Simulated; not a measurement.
# Sn2B2O6H2, r2SCAN: a self-consistent calculation at fixed positions

Program: an electronic-structure code (development build), plane waves with its own PAW datasets. The cell is a known structure type with other elements put in, at an estimated volume. It was generated, and needn't be a real material.

## Input

Lengths are in Å, energies in eV and positions fractional. Keys for the starting density, mixing and convergence are left out.

```yaml
crystal:
  lattice:
    - [4.399491, 0.0, 3.784085]
    - [3.333456, -5.816741, 0.0]
    - [2.267421, 0.0, -3.784085]
  atoms:
    - { symbol: Sn, position: [0.75608, 0.27076, 0.82781] }
    - { symbol: Sn, position: [0.02684, 0.72924, 0.59857] }
    - { symbol: B, position: [0.36444, 0.27832, 0.25664] }
    - { symbol: B, position: [0.64276, 0.72168, 0.03496] }
    - { symbol: O, position: [0.5957, 0.1586, 0.1785] }
    - { symbol: O, position: [0.7543, 0.8414, 0.8371] }
    - { symbol: O, position: [0.1453, 0.4368, 0.9722] }
    - { symbol: O, position: [0.5821, 0.5632, 0.909] }
    - { symbol: O, position: [0.4087, 0.3864, 0.4878] }
    - { symbol: O, position: [0.7951, 0.6136, 0.3742] }
    - { symbol: H, position: [0.266069, 0.142695, 0.379475] }
    - { symbol: H, position: [0.408764, 0.857305, 0.02217] }
kpoints:
  mp_grid: { grid: [4, 3, 5], shift: [0.0, 0.0, 0.0] }
magnetization:
  spin_polarized: false
scf:
  occupations: { method: gaussian, width: 0.0256 }
  lower_state_search: "off"
hamiltonian:
  pseudopotentials: { kind: paw }
  xc: r2scan
basis:
  ecutwfc: 500
```

## Result

- Free energy: -15829.8024 eV per cell, -1319.1502 eV per atom (its zero depends on the PAW datasets)
- Energy extrapolated to zero smearing: -15829.8013 eV per cell
- Valence electrons: 72
- k-points at the start of the run: 31
- Spin: not polarised

Electrons near each atom are the smooth valence density's integral over a sphere (radii in Å: Sn 1.40, B 1.15, O 0.95, H 0.66). The spheres may overlap, only waves up to 11 Å⁻¹ are summed, and the values aren't ionic charges.

| Atom | Electrons |
|---|---|
| Sn 1 | 12.27 |
| Sn 2 | 12.27 |
| B 3 | 4.87 |
| B 4 | 4.87 |
| O 5 | 5.80 |
| O 6 | 5.80 |
| O 7 | 5.80 |
| O 8 | 5.80 |
| O 9 | 5.80 |
| O 10 | 5.80 |
| H 11 | 0.67 |
| H 12 | 0.67 |

Long-wave Fourier components of the smooth valence density, as its integral over the cell times exp(-iG·r), in electrons:

| h k l | d, Å | Re | Im |
|---|---|---|---|
| 0 1 0 | 5.817 | -15.4 | 0.00 |
| 1 0 0 | 5.132 | -1.28 | 17.2 |
| 1 1 0 | 5.132 | -1.28 | 17.2 |
| 0 0 1 | 4.072 | 4.00 | 11.1 |
| 0 1 1 | 4.072 | -4.00 | -11.1 |
| 1 2 0 | 3.209 | 0.81 | -9.37 |
| 1 -1 0 | 3.209 | 0.82 | -9.37 |
| 1 1 -1 | 3.172 | 2.24 | -18.0 |
| 1 -1 -1 | 3.172 | -2.24 | 18.0 |
| 0 2 0 | 2.908 | -13.7 | 0.00 |
| 0 1 -1 | 2.894 | 4.85 | -5.13 |
| 0 2 1 | 2.894 | -4.85 | -5.14 |
| 2 1 0 | 2.859 | 0.86 | 9.49 |
| 1 0 1 | 2.809 | -12.6 | 13.5 |

This state isn't known to be the ground state.
